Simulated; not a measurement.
# Zr2I6, PBE: a self-consistent calculation at fixed positions

Program: an electronic-structure code (development build), plane waves with its own PAW datasets. The cell is strained, with displaced atoms. It was generated, and needn't be a real material.

## Input

Lengths are in Å, energies in eV and positions fractional. Keys for the starting density, mixing and convergence are left out.

```yaml
crystal:
  lattice:
    - [3.680283, 6.186224, -0.029554]
    - [-3.597345, 6.138339, -0.047847]
    - [0.016754, -0.040928, 6.522306]
  atoms:
    - { symbol: Zr, position: [0.011681, 0.99769, 0.002132] }
    - { symbol: Zr, position: [0.004108, 0.007262, 0.480437] }
    - { symbol: I, position: [0.32587, 0.676206, 0.238852] }
    - { symbol: I, position: [0.322812, 0.007998, 0.738647] }
    - { symbol: I, position: [0.008152, 0.32058, 0.241083] }
    - { symbol: I, position: [0.664617, 0.307202, 0.750539] }
    - { symbol: I, position: [0.668068, 0.006549, 0.253761] }
    - { symbol: I, position: [0.00573, 0.682896, 0.748765] }
kpoints:
  mp_grid: { grid: [3, 3, 3], shift: [0.0, 0.5, 0.0] }
magnetization:
  spin_polarized: false
scf:
  occupations: { method: fermi_dirac }
  lower_state_search: "off"
hamiltonian:
  pseudopotentials: { kind: paw }
  xc: pbe
basis:
  ecutwfc: 420
```

## Result

- Free energy: -53452.3994 eV per cell, -6681.5499 eV per atom (its zero depends on the PAW datasets)
- Energy extrapolated to zero smearing: -53452.3689 eV per cell
- Valence electrons: 126
- k-points at the start of the run: 14
- Spin: not polarised

Electrons near each atom are the smooth valence density's integral over a sphere (radii in Å: Zr 1.40, I 1.40). The spheres may overlap, only waves up to 11 Å⁻¹ are summed, and the values aren't ionic charges.

| Atom | Electrons |
|---|---|
| Zr 1 | 10.10 |
| Zr 2 | 10.08 |
| I 3 | 15.17 |
| I 4 | 15.17 |
| I 5 | 15.20 |
| I 6 | 15.15 |
| I 7 | 15.15 |
| I 8 | 15.18 |

Long-wave Fourier components of the smooth valence density, as the integral over the cell of the density times exp(-iG·r), in electrons:

| h k l | d, Å | Re | Im |
|---|---|---|---|
| 0 0 1 | 6.522 | 0.48 | -1.28 |
| 1 0 0 | 6.303 | 21.1 | -3.06 |
| 0 1 0 | 6.230 | 25.0 | -2.13 |
| 1 1 0 | 6.162 | 22.4 | 2.08 |
| 1 0 -1 | 4.537 | 0.80 | 0.52 |
| 0 1 -1 | 4.529 | -2.14 | 0.34 |
| 1 0 1 | 4.528 | 0.82 | -1.81 |
| 1 1 -1 | 4.507 | 4.47 | 0.33 |
| 0 1 1 | 4.481 | -1.61 | 0.83 |
| 1 1 1 | 4.451 | -1.81 | -0.53 |
| 1 -1 0 | 3.639 | -20.3 | -0.68 |
| 2 1 0 | 3.598 | -21.9 | -2.29 |
| 1 2 0 | 3.557 | -18.7 | -0.44 |
| 0 0 2 | 3.261 | -52.3 | -2.46 |

This state isn't known to be the ground state.
